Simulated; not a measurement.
# ZrO2, r2SCAN0: a self-consistent calculation at fixed positions

Program: an electronic-structure code (development build), plane waves with its own PAW datasets. The cell is strained, with displaced atoms. It was generated, and needn't be a real material.

## Input

Lengths are in Å, energies in eV and positions fractional. Keys for the starting density, mixing and convergence are left out.

```yaml
crystal:
  lattice:
    - [-0.019061, 2.509398, 2.670331]
    - [2.292641, 0.063717, 2.587553]
    - [2.35022, 2.484199, 0.006138]
  atoms:
    - { symbol: Zr, position: [0.932699, 0.038199, 0.050724] }
    - { symbol: O, position: [0.177163, 0.300726, 0.270278] }
    - { symbol: O, position: [0.793116, 0.681326, 0.776166] }
kpoints:
  mp_grid: { grid: [4, 4, 4], shift: [0, 0, 0] }
magnetization:
  spin_polarized: false
scf:
  occupations: { method: gaussian, width: 0.1962 }
hamiltonian:
  pseudopotentials: { kind: paw }
  xc: r2scan0
basis:
  ecutwfc: 500
```

## Result

The hybrid ran on the mesh above. Its free energy and density were then corrected to a 6×6×6 mesh, by adding the change that an r2SCAN run showed between the two meshes.

- Free energy: -5334.6468 eV per cell, -1778.2156 eV per atom (its zero depends on the PAW datasets)
- Valence electrons: 24
- k-points at the start of the run: 36
- Spin: not polarised

Electrons near each atom are the smooth valence density's integral over a sphere (radii in Å: Zr 1.40, O 0.95). The spheres may overlap, only waves up to 11 Å⁻¹ are summed, and the values aren't ionic charges.

| Atom | Electrons |
|---|---|
| Zr 1 | 10.73 |
| O 2 | 5.96 |
| O 3 | 6.02 |

Long-wave Fourier components of the smooth valence density, as its integral over the cell times exp(-iG·r), in electrons:

| h k l | d, Å | Re | Im |
|---|---|---|---|
| 1 0 0 | 2.890 | 8.32 | 2.60 |
| 1 1 1 | 2.864 | 5.44 | -0.73 |
| 0 0 1 | 2.860 | 5.46 | -1.78 |
| 0 1 0 | 2.770 | 2.00 | -1.43 |
| 1 1 0 | 2.624 | -3.47 | -0.36 |
| 1 0 1 | 2.464 | -2.85 | 0.87 |
| 0 1 1 | 2.330 | -3.49 | -1.63 |
| 2 1 1 | 1.829 | 7.59 | 1.24 |
| 1 0 -1 | 1.770 | 6.52 | 2.81 |
| 0 1 -1 | 1.765 | 6.94 | 1.16 |
| 1 2 1 | 1.716 | 6.54 | -0.49 |
| 1 1 2 | 1.707 | 6.78 | -1.65 |
| 1 -1 0 | 1.679 | 5.12 | 1.39 |
| 2 1 0 | 1.582 | 0.08 | 0.64 |

This state isn't known to be the ground state.
